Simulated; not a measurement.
# YClH2, r2SCAN: a self-consistent calculation at fixed positions

Program: an electronic-structure code (development build), plane waves with its own PAW datasets. The system is an isolated atom, molecule or cluster in a periodic box.

## Input

Lengths are in Å, energies in eV and positions fractional. Keys for the starting density, mixing and convergence are left out.

```yaml
crystal:
  lattice:
    - [15.739884, 0.0, 0.0]
    - [0.0, 15.739884, 0.0]
    - [0.0, 0.0, 15.739884]
  atoms:
    - { symbol: "Y", position: [0.5, 0.5, 0.5] }
    - { symbol: Cl, position: [0.671992782, 0.5, 0.570657527] }
    - { symbol: H, position: [0.43362313, 0.614968112, 0.554537468] }
    - { symbol: H, position: [0.43362313, 0.385031888, 0.554537468] }
kpoints:
  mp_grid: { grid: [1, 1, 1], shift: [0.0, 0.0, 0.0] }
magnetization:
  spin_polarized: false
scf:
  occupations: { method: fermi_dirac }
  lower_state_search: "off"
hamiltonian:
  pseudopotentials: { kind: paw }
  xc: r2scan
basis:
  ecutwfc: 500
```

## Result

- Free energy: -4974.7158 eV per cell, -1243.6789 eV per atom (its zero depends on the PAW datasets)
- Energy extrapolated to zero smearing: -4974.7158 eV per cell
- Valence electrons: 20
- k-points at the start of the run: 1
- Spin: not polarised

Electrons near each atom are the smooth valence density's integral over a sphere (radii in Å: Y 1.40, Cl 1.28, H 0.66). The spheres may overlap, only waves up to 11 Å⁻¹ are summed, and the values aren't ionic charges.

| Atom | Electrons |
|---|---|
| Y 1 | 8.56 |
| Cl 2 | 6.12 |
| H 3 | 0.59 |
| H 4 | 0.59 |

Long-wave Fourier components of the smooth valence density, as its integral over the cell times exp(-iG·r), in electrons:

| h k l | d, Å | Re | Im |
|---|---|---|---|
| 0 0 1 | 15.740 | -18.7 | 4.11 |
| 0 1 0 | 15.740 | -18.8 | 0.00 |
| 1 0 0 | 15.740 | -15.4 | 5.35 |
| 0 1 1 | 11.130 | 17.5 | -3.78 |
| 0 1 -1 | 11.130 | 17.5 | 3.78 |
| 1 0 1 | 11.130 | 12.3 | -7.00 |
| 1 0 -1 | 11.130 | 16.9 | -2.31 |
| 1 1 0 | 11.130 | 14.4 | -5.45 |
| 1 -1 0 | 11.130 | 14.4 | -5.45 |
| 1 1 1 | 9.087 | -11.3 | 6.85 |
| 1 1 -1 | 9.087 | -15.9 | 2.67 |
| 1 -1 1 | 9.087 | -11.3 | 6.85 |
| 1 -1 -1 | 9.087 | -15.9 | 2.67 |
| 0 0 2 | 7.870 | 15.1 | -6.89 |

This state isn't known to be the ground state.
